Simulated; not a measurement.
# CaZn2Ir2, PBE with spin-orbit coupling: a self-consistent calculation at fixed positions

Program: an electronic-structure code (development build), plane waves with its own PAW datasets. The cell is a known structure type with other elements put in, then strained and with its atoms displaced. It was generated, and needn't be a real material.

## Input

Lengths are in Å, energies in eV and positions fractional. Keys for the starting density, mixing and convergence are left out.

```yaml
crystal:
  lattice:
    - [4.160309, 0.018083, -0.004802]
    - [-2.064494, 3.638163, 0.010694]
    - [-0.007811, 0.015576, 6.913966]
  atoms:
    - { symbol: Ca, position: [0.002195, 7.6e-05, 0.005852] }
    - { symbol: Zn, position: [0.339055, 0.635984, 0.653242] }
    - { symbol: Zn, position: [0.649354, 0.292762, 0.368048] }
    - { symbol: Ir, position: [0.320567, 0.66533, 0.252685] }
    - { symbol: Ir, position: [0.662462, 0.364799, 0.762645] }
kpoints:
  mp_grid: { grid: [5, 5, 3], shift: [0.0, 0.0, 0.5] }
magnetization:
  noncollinear: true
  spin_orbit: true
scf:
  occupations: { method: fermi_dirac }
hamiltonian:
  pseudopotentials: { kind: paw_fr }
  xc: pbe
basis:
  ecutwfc: 420
```

## Result

- Free energy: -32387.5537 eV per cell, -6477.5107 eV per atom (its zero depends on the PAW datasets)
- Energy extrapolated to zero smearing: -32387.5027 eV per cell
- Valence electrons: 68
- k-points at the start of the run: 38
- Spin: spinor wavefunctions, with every site's spin moment under 0.01 μB

Electrons near each atom are the smooth valence density's integral over a sphere (radii in Å: Ca 1.40, Zn 1.40, Ir 1.40). The spheres may overlap, only waves up to 11 Å⁻¹ are summed, and the values aren't ionic charges.

| Atom | Electrons |
|---|---|
| Ca 1 | 8.56 |
| Zn 2 | 11.48 |
| Zn 3 | 11.36 |
| Ir 4 | 15.87 |
| Ir 5 | 15.92 |

Long-wave Fourier components of the smooth valence density, as its integral over the cell times exp(-iG·r), in electrons:

| h k l | d, Å | Re | Im |
|---|---|---|---|
| 0 0 1 | 6.914 | -4.18 | 0.56 |
| 0 1 0 | 3.647 | -15.8 | -0.59 |
| 1 0 0 | 3.627 | -15.0 | -1.06 |
| 1 -1 0 | 3.600 | -11.9 | -0.05 |
| 0 0 2 | 3.457 | -20.1 | 2.24 |
| 0 1 1 | 3.232 | 15.8 | -3.73 |
| 0 1 -1 | 3.220 | 4.77 | 6.02 |
| 1 0 1 | 3.212 | 4.29 | -0.95 |
| 1 0 -1 | 3.212 | 19.0 | 1.46 |
| 1 -1 -1 | 3.199 | 3.85 | -5.77 |
| 1 -1 1 | 3.188 | 17.7 | 3.38 |
| 0 1 2 | 2.515 | 29.4 | -1.01 |
| 0 1 -2 | 2.503 | 2.85 | -3.64 |
| 1 0 2 | 2.503 | 1.40 | 0.29 |

This state isn't known to be the ground state.
